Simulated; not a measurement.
# TlK2F6Bi, PBE0: a self-consistent calculation at fixed positions

Program: an electronic-structure code (development build), plane waves with its own PAW datasets. The cell is a known structure type with other elements put in, then strained and with its atoms displaced. It was generated, and needn't be a real material.

## Input

Lengths are in Å, energies in eV and positions fractional. Keys for the starting density, mixing and convergence are left out.

```yaml
crystal:
  lattice:
    - [-0.023958, 4.781477, 4.922017]
    - [4.771746, -0.019366, 4.917425]
    - [4.795774, 4.800913, -0.043394]
  atoms:
    - { symbol: Tl, position: [0.528068, 0.504798, 0.501691] }
    - { symbol: K, position: [0.263364, 0.26705, 0.2214] }
    - { symbol: K, position: [0.757396, 0.738585, 0.734906] }
    - { symbol: F, position: [0.791723, 0.195587, 0.267557] }
    - { symbol: F, position: [0.230105, 0.784806, 0.239169] }
    - { symbol: F, position: [0.243545, 0.742432, 0.813808] }
    - { symbol: F, position: [0.823732, 0.200365, 0.779863] }
    - { symbol: F, position: [0.165224, 0.214888, 0.791532] }
    - { symbol: F, position: [0.760756, 0.788906, 0.255928] }
    - { symbol: Bi, position: [0.98696, 0.006408, 0.992295] }
kpoints:
  mp_grid: { grid: [2, 2, 2], shift: [0, 0, 0] }
magnetization:
  spin_polarized: false
scf:
  occupations: { method: fermi_dirac }
hamiltonian:
  pseudopotentials: { kind: paw }
  xc: pbe0
basis:
  ecutwfc: 420
```

## Result

The hybrid ran on the mesh above. Its free energy and density were then corrected to a 3×3×3 mesh, by adding the change that a PBE run showed between the two meshes.

- Free energy: -31773.1628 eV per cell, -3177.3163 eV per atom (its zero depends on the PAW datasets)
- Valence electrons: 88
- k-points at the start of the run: 8
- Spin: not polarised

Electrons near each atom are the smooth valence density's integral over a sphere (radii in Å: Tl 1.40, K 1.40, F 0.96, Bi 1.40). The spheres may overlap, only waves up to 11 Å⁻¹ are summed, and the values aren't ionic charges.

| Atom | Electrons |
|---|---|
| Tl 1 | 11.14 |
| K 2 | 7.76 |
| K 3 | 7.76 |
| F 4 | 6.72 |
| F 5 | 6.70 |
| F 6 | 6.74 |
| F 7 | 6.90 |
| F 8 | 6.82 |
| F 9 | 6.73 |
| Bi 10 | 13.45 |

Long-wave Fourier components of the smooth valence density, as its integral over the cell times exp(-iG·r), in electrons:

| h k l | d, Å | Re | Im |
|---|---|---|---|
| 0 0 1 | 5.627 | 6.94 | -0.29 |
| 1 0 0 | 5.598 | 10.9 | 2.77 |
| 0 1 0 | 5.590 | 8.59 | 0.56 |
| 1 1 1 | 5.561 | 11.8 | 2.91 |
| 1 1 0 | 4.941 | 22.6 | -3.30 |
| 1 0 1 | 4.801 | 20.6 | -2.47 |
| 0 1 1 | 4.796 | 20.7 | -3.48 |
| 1 0 -1 | 3.458 | 18.1 | -10.2 |
| 0 1 -1 | 3.457 | 16.5 | 0.08 |
| 2 1 1 | 3.430 | 20.1 | -3.93 |
| 1 2 1 | 3.425 | 18.4 | -3.40 |
| 1 -1 0 | 3.393 | 18.4 | 7.74 |
| 1 1 2 | 3.393 | 17.1 | 8.03 |
| 1 1 -1 | 2.978 | -4.01 | -0.25 |

This state isn't known to be the ground state.
